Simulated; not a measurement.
# Sb2Au2Yb2, PBE: a self-consistent calculation at fixed positions

Program: an electronic-structure code (development build), plane waves with its own PAW datasets. The cell is a known structure type with other elements put in, at an estimated volume. It was generated, and needn't be a real material.

## Input

Lengths are in Å, energies in eV and positions fractional. Keys for the starting density, mixing and convergence are left out.

```yaml
crystal:
  lattice:
    - [-2.34626, 3.747506, 4.040455]
    - [4.69252, 0.0, 0.0]
    - [2.34626, 3.747506, -4.040455]
  atoms:
    - { symbol: Sb, position: [0.656, 0.341, 0.974] }
    - { symbol: Sb, position: [0.026, 0.341, 0.344] }
    - { symbol: Au, position: [0.2275, 0.0057, 0.2161] }
    - { symbol: Au, position: [0.7839, 0.0057, 0.7725] }
    - { symbol: Yb, position: [0.6371, 0.6371, 0.3629] }
    - { symbol: Yb, position: [0.2077, 0.7077, 0.7923] }
kpoints:
  mp_grid: { grid: [4, 5, 4], shift: [0.0, 0.5, 0.0] }
magnetization:
  spin_polarized: false
scf:
  occupations: { method: fermi_dirac }
  lower_state_search: "off"
hamiltonian:
  pseudopotentials: { kind: paw }
  xc: pbe
basis:
  ecutwfc: 420
```

## Result

- Free energy: -66861.1596 eV per cell, -11143.5266 eV per atom (its zero depends on the PAW datasets)
- Energy extrapolated to zero smearing: -66861.0724 eV per cell
- Valence electrons: 116
- k-points at the start of the run: 27
- Spin: not polarised

Electrons near each atom are the smooth valence density's integral over a sphere (radii in Å: Sb 1.40, Au 1.40, Yb 1.40). The spheres may overlap, only waves up to 11 Å⁻¹ are summed, and the values aren't ionic charges.

| Atom | Electrons |
|---|---|
| Sb 1 | 13.28 |
| Sb 2 | 13.28 |
| Au 3 | 17.92 |
| Au 4 | 17.92 |
| Yb 5 | 22.05 |
| Yb 6 | 22.00 |

Long-wave Fourier components of the smooth valence density, as the integral over the cell of the density times exp(-iG·r), in electrons:

| h k l | d, Å | Re | Im |
|---|---|---|---|
| 0 0 1 | 5.495 | 2.95 | -3.81 |
| 1 0 0 | 5.495 | 2.95 | 3.81 |
| 0 1 0 | 4.058 | -0.28 | 13.3 |
| 1 -1 -1 | 4.058 | -0.28 | 13.3 |
| 1 0 -1 | 4.040 | 0.51 | -10.6 |
| 0 1 1 | 3.977 | -3.53 | 0.00 |
| 1 -1 0 | 3.977 | -3.53 | 0.00 |
| 1 0 1 | 3.748 | -3.24 | 0.00 |
| 0 1 -1 | 2.834 | 17.9 | -14.0 |
| 1 1 0 | 2.834 | 17.9 | -14.0 |
| 1 -1 -2 | 2.834 | 17.9 | -14.0 |
| 2 -1 -1 | 2.834 | 17.9 | -14.0 |
| 0 1 2 | 2.753 | -28.3 | -37.0 |
| 1 1 1 | 2.753 | -28.3 | 37.0 |

This state isn't known to be the ground state.
